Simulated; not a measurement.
# InYb, a composed functional: a self-consistent calculation at fixed positions

Program: an electronic-structure code (development build), plane waves with its own PAW datasets. The cell is a known structure type with other elements put in, at an estimated volume. It was generated, and needn't be a real material.

## Input

Lengths are in Å, energies in eV and positions fractional. Keys for the starting density, mixing and convergence are left out.

```yaml
crystal:
  lattice:
    - [3.755462, 0.0, 0.0]
    - [0.0, 3.755462, 0.0]
    - [0.0, 0.0, 3.755462]
  atoms:
    - { symbol: In, position: [0.0, 0.0, 0.0] }
    - { symbol: Yb, position: [0.5, 0.5, 0.5] }
kpoints:
  mp_grid: { grid: [3, 3, 3], shift: [0, 0, 0] }
magnetization:
  spin_polarized: false
scf:
  occupations: { method: cold, width: 0.0177 }
hamiltonian:
  pseudopotentials: { kind: paw }
  xc:
    exchange: pbe
    correlation: pbe
    exx: { coeff: 0.312, omega: 0.234 }
basis:
  ecutwfc: 420
```

## Result

The hybrid ran on the mesh above. Its free energy and density were then corrected to a 5×5×5 mesh, by adding the change that a PBE run showed between the two meshes.

- Free energy: -19397.1450 eV per cell, -9698.5725 eV per atom (its zero depends on the PAW datasets)
- Valence electrons: 37
- Spin: not polarised

Electrons near each atom are the smooth valence density's integral over a sphere (radii in Å: In 1.40, Yb 1.40). The spheres may overlap, only waves up to 11 Å⁻¹ are summed, and the values aren't ionic charges.

| Atom | Electrons |
|---|---|
| In 1 | 11.51 |
| Yb 2 | 22.17 |

Long-wave Fourier components of the smooth valence density, as its integral over the cell times exp(-iG·r), in electrons:

| h k l | d, Å | Re | Im |
|---|---|---|---|
| 0 0 1 | 3.756 | -9.51 | 0.00 |
| 0 1 0 | 3.756 | -9.51 | 0.00 |
| 1 0 0 | 3.756 | -9.51 | 0.00 |
| 0 1 1 | 2.655 | 22.0 | 0.00 |
| 0 1 -1 | 2.655 | 22.1 | 0.00 |
| 1 0 1 | 2.655 | 22.0 | 0.00 |
| 1 0 -1 | 2.655 | 22.1 | 0.00 |
| 1 1 0 | 2.655 | 22.1 | 0.00 |
| 1 -1 0 | 2.655 | 22.0 | 0.00 |
| 1 1 1 | 2.168 | -7.90 | 0.00 |
| 1 1 -1 | 2.168 | -7.87 | 0.00 |
| 1 -1 1 | 2.168 | -7.90 | 0.00 |
| 1 -1 -1 | 2.168 | -7.90 | 0.00 |
| 0 0 2 | 1.878 | 15.5 | 0.00 |

This state isn't known to be the ground state.
